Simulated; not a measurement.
# Ba2PdO3, r2SCAN: a self-consistent calculation at fixed positions

Program: an electronic-structure code (development build), plane waves with its own PAW datasets. The cell is strained, with displaced atoms. It was generated, and needn't be a real material.

## Input

Lengths are in Å, energies in eV and positions fractional. Keys for the starting density, mixing and convergence are left out.

```yaml
crystal:
  lattice:
    - [0.109391, 0.035766, 3.747672]
    - [0.020083, -4.145356, -0.038039]
    - [6.460361, 2.021976, -1.664689]
  atoms:
    - { symbol: Ba, position: [0.351287, 0.353195, 0.693769] }
    - { symbol: Ba, position: [0.633951, 0.645371, 0.305954] }
    - { symbol: Pd, position: [0.998167, 0.99506, 0.007757] }
    - { symbol: O, position: [0.98712, 0.493124, 0.994897] }
    - { symbol: O, position: [0.166885, 0.15634, 0.299052] }
    - { symbol: O, position: [0.828438, 0.849101, 0.716727] }
kpoints:
  mp_grid: { grid: [5, 5, 3], shift: [0.0, 0.5, 0.5] }
magnetization:
  spin_polarized: false
scf:
  occupations: { method: fermi_dirac }
  lower_state_search: "off"
hamiltonian:
  pseudopotentials: { kind: paw }
  xc: r2scan
basis:
  ecutwfc: 500
```

## Result

- Free energy: -20625.2048 eV per cell, -3437.5341 eV per atom (its zero depends on the PAW datasets)
- Energy extrapolated to zero smearing: -20625.2034 eV per cell
- Valence electrons: 56
- k-points at the start of the run: 38
- Spin: not polarised

Electrons near each atom are the smooth valence density's integral over a sphere (radii in Å: Ba 1.40, Pd 1.40, O 0.95). The spheres may overlap, only waves up to 11 Å⁻¹ are summed, and the values aren't ionic charges.

| Atom | Electrons |
|---|---|
| Ba 1 | 7.45 |
| Ba 2 | 7.43 |
| Pd 3 | 17.83 |
| O 4 | 5.68 |
| O 5 | 5.73 |
| O 6 | 5.72 |

Long-wave Fourier components of the smooth valence density, as its integral over the cell times exp(-iG·r), in electrons:

| h k l | d, Å | Re | Im |
|---|---|---|---|
| 0 0 1 | 6.516 | 13.7 | -0.44 |
| 0 1 0 | 3.962 | 8.23 | 0.06 |
| 0 1 -1 | 3.938 | 9.76 | 1.26 |
| 1 0 0 | 3.654 | 17.1 | 0.35 |
| 1 0 -1 | 3.543 | 20.4 | 1.28 |
| 0 0 2 | 3.258 | 2.55 | -0.10 |
| 0 1 1 | 3.015 | 5.11 | 0.06 |
| 0 1 -2 | 2.983 | 5.38 | 0.93 |
| 1 0 1 | 2.921 | 13.1 | 0.67 |
| 1 -1 0 | 2.804 | 21.3 | 0.15 |
| 1 0 -2 | 2.757 | 13.2 | 0.66 |
| 1 1 -1 | 2.752 | 20.6 | 1.27 |
| 1 -1 1 | 2.611 | 1.52 | -1.01 |
| 1 1 0 | 2.582 | 1.22 | -0.13 |

This state isn't known to be the ground state.
